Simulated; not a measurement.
# Se8C2Sc3Na, PBE: a self-consistent calculation at fixed positions

Program: an electronic-structure code (development build), plane waves with its own PAW datasets. The cell is a crystal's, with a point defect. It was generated, and needn't be a real material.

## Input

Lengths are in Å, energies in eV and positions fractional. Keys for the starting density, mixing and convergence are left out.

```yaml
crystal:
  lattice:
    - [7.805871, 0.059373, -0.073264]
    - [-3.851517, 6.66723, -0.113762]
    - [-0.059048, -0.139963, 6.191425]
  atoms:
    - { symbol: Se, position: [0.328179, 0.680722, 0.744245] }
    - { symbol: Se, position: [0.676001, 0.351731, 0.227444] }
    - { symbol: Se, position: [0.629207, 0.810014, 0.255048] }
    - { symbol: Se, position: [0.204154, 0.823404, 0.233217] }
    - { symbol: Se, position: [0.189063, 0.364652, 0.241742] }
    - { symbol: Se, position: [0.843726, 0.679958, 0.768919] }
    - { symbol: C, position: [0.810808, 0.164217, 0.77637] }
    - { symbol: Se, position: [0.356673, 0.168206, 0.826188] }
    - { symbol: Se, position: [0.337007, 0.701414, 0.41046] }
    - { symbol: C, position: [0.645924, 0.29024, 0.566649] }
    - { symbol: Sc, position: [0.502416, 0.010119, 0.015695] }
    - { symbol: Sc, position: [0.002842, 0.460037, 0.025849] }
    - { symbol: Sc, position: [0.485589, 0.487608, 0.028197] }
    - { symbol: Na, position: [0.010737, 0.046154, 0.495844] }
kpoints:
  mp_grid: { grid: [3, 3, 3], shift: [0.5, 0.0, 0.0] }
magnetization:
  spin_polarized: false
scf:
  occupations: { method: fermi_dirac }
hamiltonian:
  pseudopotentials: { kind: paw }
  xc: pbe
total_charge: 2
basis:
  ecutwfc: 420
```

## Result

- Free energy: -52159.0697 eV per cell, -3725.6478 eV per atom (its zero depends on the PAW datasets)
- Energy extrapolated to zero smearing: -52158.9370 eV per cell
- Valence electrons: 176
- k-points at the start of the run: 14
- Spin: not polarised

Electrons near each atom are the smooth valence density's integral over a sphere (radii in Å: Se 1.40, C 1.06, Sc 1.40, Na 1.40). The spheres may overlap, only waves up to 11 Å⁻¹ are summed, and the values aren't ionic charges.

| Atom | Electrons |
|---|---|
| Se 1 | 15.33 |
| Se 2 | 15.12 |
| Se 3 | 15.16 |
| Se 4 | 15.44 |
| Se 5 | 15.25 |
| Se 6 | 14.67 |
| C 7 | 3.08 |
| Se 8 | 15.06 |
| Se 9 | 15.87 |
| C 10 | 3.02 |
| Sc 11 | 9.79 |
| Sc 12 | 9.59 |
| Sc 13 | 9.76 |
| Na 14 | 8.22 |

Long-wave Fourier components of the smooth valence density, as its integral over the cell times exp(-iG·r), in electrons:

| h k l | d, Å | Re | Im |
|---|---|---|---|
| 1 0 0 | 6.785 | -24.5 | -23.7 |
| 1 -1 0 | 6.699 | -15.1 | 3.76 |
| 0 1 0 | 6.691 | -16.4 | 18.9 |
| 0 0 1 | 6.186 | 16.5 | -22.6 |
| 1 0 -1 | 4.662 | -7.28 | -1.18 |
| 0 1 -1 | 4.647 | -9.25 | -20.6 |
| 1 -1 1 | 4.560 | 14.0 | -5.63 |
| 1 -1 -1 | 4.530 | -24.0 | -25.1 |
| 1 0 1 | 4.486 | -14.4 | 8.62 |
| 0 1 1 | 4.444 | -9.38 | -9.12 |
| 2 -1 0 | 3.902 | 27.2 | 10.2 |
| 1 1 0 | 3.897 | 5.43 | -5.57 |
| 1 -2 0 | 3.849 | 21.7 | 5.41 |
| 2 0 0 | 3.393 | -19.7 | 5.90 |

This state isn't known to be the ground state.
